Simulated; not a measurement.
# In2Au4Pr2, r2SCAN: a self-consistent calculation at fixed positions

Program: an electronic-structure code (development build), plane waves with its own PAW datasets. The cell matches entry 1510426 of the Crystallography Open Database, at 0.963 times its volume per atom.

## Input

Lengths are in Å, energies in eV and positions fractional. Keys for the starting density, mixing and convergence are left out.

```yaml
crystal:
  lattice:
    - [0.0, 3.48361579, 3.48361579]
    - [3.48361579, 0.0, 3.48361579]
    - [6.96723157, 6.96723157, 0.0]
  atoms:
    - { symbol: In, position: [0.0, 0.0, 0.0] }
    - { symbol: In, position: [0.0, 0.0, 0.5] }
    - { symbol: Au, position: [0.25, 0.25, 0.125] }
    - { symbol: Au, position: [0.25, 0.25, 0.625] }
    - { symbol: Au, position: [0.75, 0.75, 0.375] }
    - { symbol: Au, position: [0.75, 0.75, 0.875] }
    - { symbol: Pr, position: [0.5, 0.5, 0.25], spin: 2.0 }
    - { symbol: Pr, position: [0.5, 0.5, 0.75], spin: -2.0 }
kpoints:
  mp_grid: { grid: [5, 5, 3], shift: [0.5, 0.5, 0.5] }
magnetization:
  spin_polarized: true
scf:
  occupations: { method: fermi_dirac }
hamiltonian:
  pseudopotentials: { kind: paw }
  xc: r2scan
basis:
  ecutwfc: 500
```

## Result

- Free energy: -77780.8973 eV per cell, -9722.6122 eV per atom (its zero depends on the PAW datasets)
- Energy extrapolated to zero smearing: -77780.8006 eV per cell
- Valence electrons: 128
- k-points at the start of the run: 38 (the crystal's symmetry wasn't imposed)
- Spin: collinear
- Total spin moment of the cell: about 0.0 μB

Electrons near each atom are the smooth valence density's integral over a sphere (radii in Å: In 1.40, Au 1.40, Pr 1.40). The spheres may overlap, only waves up to 11 Å⁻¹ are summed, and the values aren't ionic charges. The spin moments are the program's own, from other spheres that don't overlap.

| Atom | Electrons | Spin moment, μB |
|---|---|---|
| In 1 | 11.47 | 0.00 |
| In 2 | 11.47 | 0.00 |
| Au 3 | 17.96 | 0.00 |
| Au 4 | 17.96 | 0.00 |
| Au 5 | 17.96 | 0.00 |
| Au 6 | 17.96 | 0.00 |
| Pr 7 | 10.51 | 2.11 |
| Pr 8 | 10.51 | -2.11 |

Long-wave Fourier components of the smooth valence density, as the integral over the cell of the density times exp(-iG·r), in electrons:

| h k l | d, Å | Re | Im |
|---|---|---|---|
| 0 1 0 | 4.022 | 3.01 | 0.00 |
| 1 0 0 | 4.022 | 3.01 | 0.00 |
| 1 1 2 | 4.022 | 3.03 | 0.00 |
| 0 0 2 | 4.022 | 3.01 | 0.00 |
| 1 1 0 | 3.484 | -22.3 | 0.00 |
| 0 1 2 | 3.484 | -22.3 | 0.00 |
| 1 0 2 | 3.484 | -22.3 | 0.00 |
| 1 2 2 | 2.463 | 58.6 | 0.00 |
| 1 -1 0 | 2.463 | 58.6 | 0.00 |
| 2 1 2 | 2.463 | 58.6 | 0.00 |
| 0 1 -2 | 2.463 | 58.6 | 0.00 |
| 1 0 -2 | 2.463 | 58.6 | 0.00 |
| 1 1 4 | 2.463 | 58.6 | 0.00 |
| 1 2 1 | 2.355 | 0.00 | 0.03 |

This state isn't known to be the ground state. An open f shell has many self-consistent states, and a run often ends in a higher one.
